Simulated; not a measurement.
# K2Al2Si2O8, a composed functional: a self-consistent calculation at fixed positions

Program: an electronic-structure code (development build), plane waves with its own PAW datasets. The cell is disordered. It was generated, and needn't be a real material.

## Input

Lengths are in Å, energies in eV and positions fractional. Keys for the starting density, mixing and convergence are left out.

```yaml
crystal:
  lattice:
    - [6.29827, -0.255433, 0.446696]
    - [-0.078652, 5.84184, -0.778504]
    - [-0.358479, 0.894124, 5.541906]
  atoms:
    - { symbol: K, position: [0.137769, 0.371112, 0.920835] }
    - { symbol: K, position: [0.320209, 0.023103, 0.434702] }
    - { symbol: Al, position: [0.633927, 0.78674, 0.091091] }
    - { symbol: Al, position: [0.781711, 0.139696, 0.612174] }
    - { symbol: Si, position: [0.234807, 0.521877, 0.416493] }
    - { symbol: Si, position: [0.611806, 0.455608, 0.384473] }
    - { symbol: O, position: [0.710398, 0.50546, 0.748238] }
    - { symbol: O, position: [0.99489, 0.797386, 0.04792] }
    - { symbol: O, position: [0.323512, 0.816673, 0.899651] }
    - { symbol: O, position: [0.472792, 0.093607, 0.972296] }
    - { symbol: O, position: [0.90556, 0.834764, 0.448699] }
    - { symbol: O, position: [0.918886, 0.093892, 0.253555] }
    - { symbol: O, position: [0.924377, 0.573596, 0.278465] }
    - { symbol: O, position: [0.83804, 0.79746, 0.768382] }
kpoints:
  mp_grid: { grid: [3, 3, 3], shift: [0.0, 0.0, 0.0] }
magnetization:
  spin_polarized: false
scf:
  occupations: { method: tetrahedron }
  lower_state_search: "off"
hamiltonian:
  pseudopotentials: { kind: paw }
  xc: { exchange: { rpw86: 0.42, pbe: 0.58 }, correlation: lda }
basis:
  ecutwfc: 420
```

## Result

- Free energy: -10151.7623 eV per cell, -725.1259 eV per atom (its zero depends on the PAW datasets)
- Valence electrons: 80
- k-points at the start of the run: 14
- Spin: not polarised

Electrons near each atom are the smooth valence density's integral over a sphere (radii in Å: K 1.40, Al 1.40, Si 1.40, O 0.95). The spheres may overlap, only waves up to 11 Å⁻¹ are summed, and the values aren't ionic charges.

| Atom | Electrons |
|---|---|
| K 1 | 7.91 |
| K 2 | 7.95 |
| Al 3 | 1.83 |
| Al 4 | 1.86 |
| Si 5 | 3.00 |
| Si 6 | 3.25 |
| O 7 | 5.46 |
| O 8 | 5.35 |
| O 9 | 5.37 |
| O 10 | 5.41 |
| O 11 | 5.41 |
| O 12 | 5.42 |
| O 13 | 5.50 |
| O 14 | 5.42 |

Long-wave Fourier components of the smooth valence density, as the integral over the cell of the density times exp(-iG·r), in electrons:

| h k l | d, Å | Re | Im |
|---|---|---|---|
| 1 0 0 | 6.307 | 12.4 | 2.44 |
| 0 1 0 | 5.880 | 5.40 | 10.4 |
| 0 0 1 | 5.623 | 5.08 | -1.48 |
| 1 -1 0 | 4.442 | 2.43 | -14.0 |
| 1 0 1 | 4.200 | -1.24 | -13.7 |
| 1 0 -1 | 4.194 | 0.82 | 2.59 |
| 1 1 0 | 4.172 | -10.3 | 2.58 |
| 0 1 1 | 4.122 | -3.50 | -4.65 |
| 0 1 -1 | 4.008 | 1.56 | 5.05 |
| 1 -1 -1 | 3.521 | -6.45 | 3.68 |
| 1 -1 1 | 3.452 | -6.58 | 5.82 |
| 1 1 1 | 3.385 | -0.98 | -0.45 |
| 1 1 -1 | 3.317 | -7.08 | 5.49 |
| 2 0 0 | 3.153 | 1.15 | 16.2 |

This state isn't known to be the ground state.
